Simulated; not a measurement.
# C2NdB2, a composed functional: a self-consistent calculation at fixed positions

Program: an electronic-structure code (development build), plane waves with its own PAW datasets. The cell is a known structure type with other elements put in, at an estimated volume. It was generated, and needn't be a real material.

## Input

Lengths are in Å, energies in eV and positions fractional. Keys for the starting density, mixing and convergence are left out.

```yaml
crystal:
  lattice:
    - [0.0, 3.48799805, 0.0]
    - [3.48799805, 0.0, 0.0]
    - [1.74399903, 1.74399903, -4.6181406]
  atoms:
    - { symbol: C, position: [0.75, 0.25, 0.5] }
    - { symbol: C, position: [0.25, 0.75, 0.5] }
    - { symbol: Nd, position: [0.0, 0.0, 0.0] }
    - { symbol: B, position: [0.375, 0.375, 0.25] }
    - { symbol: B, position: [0.625, 0.625, 0.75] }
kpoints:
  mp_grid: { grid: [6, 6, 4], shift: [0.0, 0.0, 0.0] }
magnetization:
  spin_polarized: false
scf:
  occupations: { method: fermi_dirac }
  lower_state_search: standard
hamiltonian:
  pseudopotentials: { kind: paw }
  xc: { exchange: r2scan, correlation: pbesol }
basis:
  ecutwfc: 500
```

## Result

- Free energy: -8165.6946 eV per cell, -1633.1389 eV per atom (its zero depends on the PAW datasets)
- Energy extrapolated to zero smearing: -8165.5426 eV per cell
- Valence electrons: 28
- k-points at the start of the run: 47
- Spin: not polarised

Electrons near each atom are the smooth valence density's integral over a sphere (radii in Å: C 1.06, Nd 1.40, B 1.15). The spheres may overlap, only waves up to 11 Å⁻¹ are summed, and the values aren't ionic charges.

| Atom | Electrons |
|---|---|
| C 1 | 3.43 |
| C 2 | 3.43 |
| Nd 3 | 11.69 |
| B 4 | 2.59 |
| B 5 | 2.59 |

Long-wave Fourier components of the smooth valence density, as its integral over the cell times exp(-iG·r), in electrons:

| h k l | d, Å | Re | Im |
|---|---|---|---|
| 0 0 1 | 4.618 | 3.54 | 0.00 |
| 0 1 0 | 3.263 | 5.09 | 0.00 |
| 0 1 1 | 3.263 | 5.09 | 0.00 |
| 1 0 0 | 3.263 | 5.09 | 0.00 |
| 1 0 1 | 3.263 | 5.09 | 0.00 |
| 1 1 1 | 2.466 | 3.08 | 0.00 |
| 1 -1 0 | 2.466 | 3.06 | 0.00 |
| 0 0 2 | 2.309 | 5.84 | 0.00 |
| 0 1 2 | 2.308 | 5.30 | 0.00 |
| 0 1 -1 | 2.308 | 5.30 | 0.00 |
| 1 0 2 | 2.308 | 5.30 | 0.00 |
| 1 0 -1 | 2.308 | 5.30 | 0.00 |
| 1 1 0 | 2.176 | 6.70 | 0.00 |
| 1 1 2 | 2.176 | 6.69 | 0.00 |

This state isn't known to be the ground state.
